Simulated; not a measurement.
# NdSr7S8, PBE +U: a self-consistent calculation at fixed positions

Program: an electronic-structure code (development build), plane waves with its own PAW datasets. The cell is a crystal's, with a point defect. It was generated, and needn't be a real material.

## Input

Lengths are in Å, energies in eV and positions fractional. Keys for the starting density, mixing and convergence are left out.

```yaml
crystal:
  lattice:
    - [0.0, 5.96868384, 5.96868384]
    - [5.96868384, 0.0, 5.96868384]
    - [5.96868384, 5.96868384, 0.0]
  atoms:
    - { symbol: Nd, position: [0.0, 0.0, 0.0], spin: 4.0 }
    - { symbol: Sr, position: [0.0, 0.0, 0.5] }
    - { symbol: Sr, position: [0.0, 0.5, 0.0] }
    - { symbol: Sr, position: [0.0, 0.5, 0.5] }
    - { symbol: Sr, position: [0.5, 0.0, 0.0] }
    - { symbol: Sr, position: [0.5, 0.0, 0.5] }
    - { symbol: Sr, position: [0.5, 0.5, 0.0] }
    - { symbol: Sr, position: [0.5, 0.5, 0.5] }
    - { symbol: S, position: [0.25, 0.25, 0.25] }
    - { symbol: S, position: [0.258501367, 0.258501367, 0.741498633] }
    - { symbol: S, position: [0.258501367, 0.741498633, 0.258501367] }
    - { symbol: S, position: [0.258501367, 0.741498633, 0.741498633] }
    - { symbol: S, position: [0.741498633, 0.258501367, 0.258501367] }
    - { symbol: S, position: [0.741498633, 0.258501367, 0.741498633] }
    - { symbol: S, position: [0.741498633, 0.741498633, 0.258501367] }
    - { symbol: S, position: [0.75, 0.75, 0.75] }
kpoints:
  mp_grid: { grid: [3, 3, 3], shift: [0.0, 0.0, 0.0] }
magnetization:
  spin_polarized: true
scf:
  occupations: { method: gaussian, width: 0.0489 }
hamiltonian:
  pseudopotentials: { kind: paw }
  xc: pbe
  hubbard:
    projectors: all-electron-ortho-atomic
    sites: [{ species: Nd, l: f, u_eff: 3.83 }]
basis:
  ecutwfc: 420
```

## Result

- Free energy: -39390.4062 eV per cell, -2461.9004 eV per atom (its zero depends on the PAW datasets)
- Energy extrapolated to zero smearing: -39390.4021 eV per cell
- Valence electrons: 132
- k-points at the start of the run: 14 (the crystal's symmetry wasn't imposed)
- Spin: collinear
- Total spin moment of the cell: about 4.0 μB

Electrons near each atom are the smooth valence density's integral over a sphere (radii in Å: Nd 1.40, Sr 1.40, S 1.32). The spheres may overlap, only waves up to 11 Å⁻¹ are summed, and the values aren't ionic charges. The spin moments are the program's own, from other spheres that don't overlap.

| Atom | Electrons | Spin moment, μB |
|---|---|---|
| Nd 1 | 11.58 | 3.73 |
| Sr 2 | 8.06 | 0.00 |
| Sr 3 | 8.06 | 0.01 |
| Sr 4 | 8.06 | 0.01 |
| Sr 5 | 8.06 | 0.00 |
| Sr 6 | 8.06 | 0.00 |
| Sr 7 | 8.06 | 0.01 |
| Sr 8 | 8.13 | 0.00 |
| S 9 | 5.38 | 0.00 |
| S 10 | 5.39 | -0.01 |
| S 11 | 5.39 | -0.01 |
| S 12 | 5.39 | -0.01 |
| S 13 | 5.39 | -0.01 |
| S 14 | 5.39 | -0.01 |
| S 15 | 5.39 | -0.01 |
| S 16 | 5.38 | 0.00 |

Eigenvalues of the Hubbard occupation matrices (spin up; spin down):

- Nd 1 4f: 0.00 0.00 0.00 0.83 0.99 0.99 0.99; 0.00 0.00 0.00 0.00 0.00 0.00 0.00

Long-wave Fourier components of the smooth valence density, as its integral over the cell times exp(-iG·r), in electrons:

| h k l | d, Å | Re | Im |
|---|---|---|---|
| 0 1 0 | 6.892 | 1.75 | 0.00 |
| 1 0 0 | 6.892 | 1.76 | 0.00 |
| 0 0 1 | 6.892 | 1.76 | 0.00 |
| 1 1 1 | 6.892 | 1.76 | 0.00 |
| 0 1 1 | 5.969 | 3.41 | 0.00 |
| 1 0 1 | 5.969 | 3.41 | 0.00 |
| 1 1 0 | 5.969 | 3.41 | 0.00 |
| 0 1 -1 | 4.221 | 2.95 | 0.00 |
| 1 0 -1 | 4.221 | 2.97 | 0.00 |
| 1 1 2 | 4.221 | 2.97 | 0.00 |
| 1 2 1 | 4.221 | 2.95 | 0.00 |
| 1 -1 0 | 4.221 | 2.95 | 0.00 |
| 2 1 1 | 4.221 | 2.97 | 0.00 |
| 0 1 2 | 3.599 | 2.90 | 0.00 |

This state isn't known to be the ground state. An open f shell has many self-consistent states, and a run often ends in a higher one.
